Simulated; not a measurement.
# La3Mg3Tl3, PBE: a self-consistent calculation at fixed positions

Program: an electronic-structure code (development build), plane waves with its own PAW datasets. The cell matches entry 7222792 of the Crystallography Open Database, at 0.989 times its volume per atom.

## Input

Lengths are in Å, energies in eV and positions fractional. Keys for the starting density, mixing and convergence are left out.

```yaml
crystal:
  lattice:
    - [7.783247, 0.0, 0.0]
    - [-3.891624, 6.740493, 0.0]
    - [0.0, 0.0, 4.760203]
  atoms:
    - { symbol: La, position: [0.42374, 0.0, 0.0] }
    - { symbol: La, position: [0.57626, 0.57626, 0.0] }
    - { symbol: La, position: [0.0, 0.42374, 0.0] }
    - { symbol: Mg, position: [0.7552, 0.0, 0.5] }
    - { symbol: Mg, position: [0.2448, 0.2448, 0.5] }
    - { symbol: Mg, position: [0.0, 0.7552, 0.5] }
    - { symbol: Tl, position: [0.0, 0.0, 0.0] }
    - { symbol: Tl, position: [0.6667, 0.3333, 0.5] }
    - { symbol: Tl, position: [0.3333, 0.6667, 0.5] }
kpoints:
  mp_grid: { grid: [3, 3, 4], shift: [0.0, 0.0, 0.5] }
magnetization:
  spin_polarized: false
scf:
  occupations: { method: fermi_dirac }
  lower_state_search: "off"
hamiltonian:
  pseudopotentials: { kind: paw }
  xc: pbe
basis:
  ecutwfc: 420
```

## Result

- Free energy: -58857.5387 eV per cell, -6539.7265 eV per atom (its zero depends on the PAW datasets)
- Energy extrapolated to zero smearing: -58857.4879 eV per cell
- Valence electrons: 102
- k-points at the start of the run: 8
- Spin: not polarised

Electrons near each atom are the smooth valence density's integral over a sphere (radii in Å: La 1.40, Mg 1.40, Tl 1.40). The spheres may overlap, only waves up to 11 Å⁻¹ are summed, and the values aren't ionic charges.

| Atom | Electrons |
|---|---|
| La 1 | 8.19 |
| La 2 | 8.19 |
| La 3 | 8.19 |
| Mg 4 | 8.90 |
| Mg 5 | 8.90 |
| Mg 6 | 8.90 |
| Tl 7 | 11.44 |
| Tl 8 | 11.49 |
| Tl 9 | 11.49 |

Long-wave Fourier components of the smooth valence density, as its integral over the cell times exp(-iG·r), in electrons:

| h k l | d, Å | Re | Im |
|---|---|---|---|
| 0 1 0 | 6.740 | 2.90 | 0.00 |
| 1 0 0 | 6.740 | 2.90 | 0.00 |
| 1 -1 0 | 6.740 | 2.88 | 0.00 |
| 0 0 1 | 4.760 | -14.2 | 0.00 |
| 1 1 0 | 3.892 | 12.2 | 5.25 |
| 1 -2 0 | 3.892 | 12.2 | 5.25 |
| 2 -1 0 | 3.892 | 12.2 | -5.25 |
| 0 1 1 | 3.888 | 4.72 | 0.00 |
| 0 1 -1 | 3.888 | 4.72 | 0.00 |
| 1 0 1 | 3.888 | 4.72 | 0.00 |
| 1 0 -1 | 3.888 | 4.72 | 0.00 |
| 1 -1 1 | 3.888 | 4.73 | 0.00 |
| 1 -1 -1 | 3.888 | 4.73 | 0.00 |
| 0 2 0 | 3.370 | 2.69 | 0.00 |

This state isn't known to be the ground state.
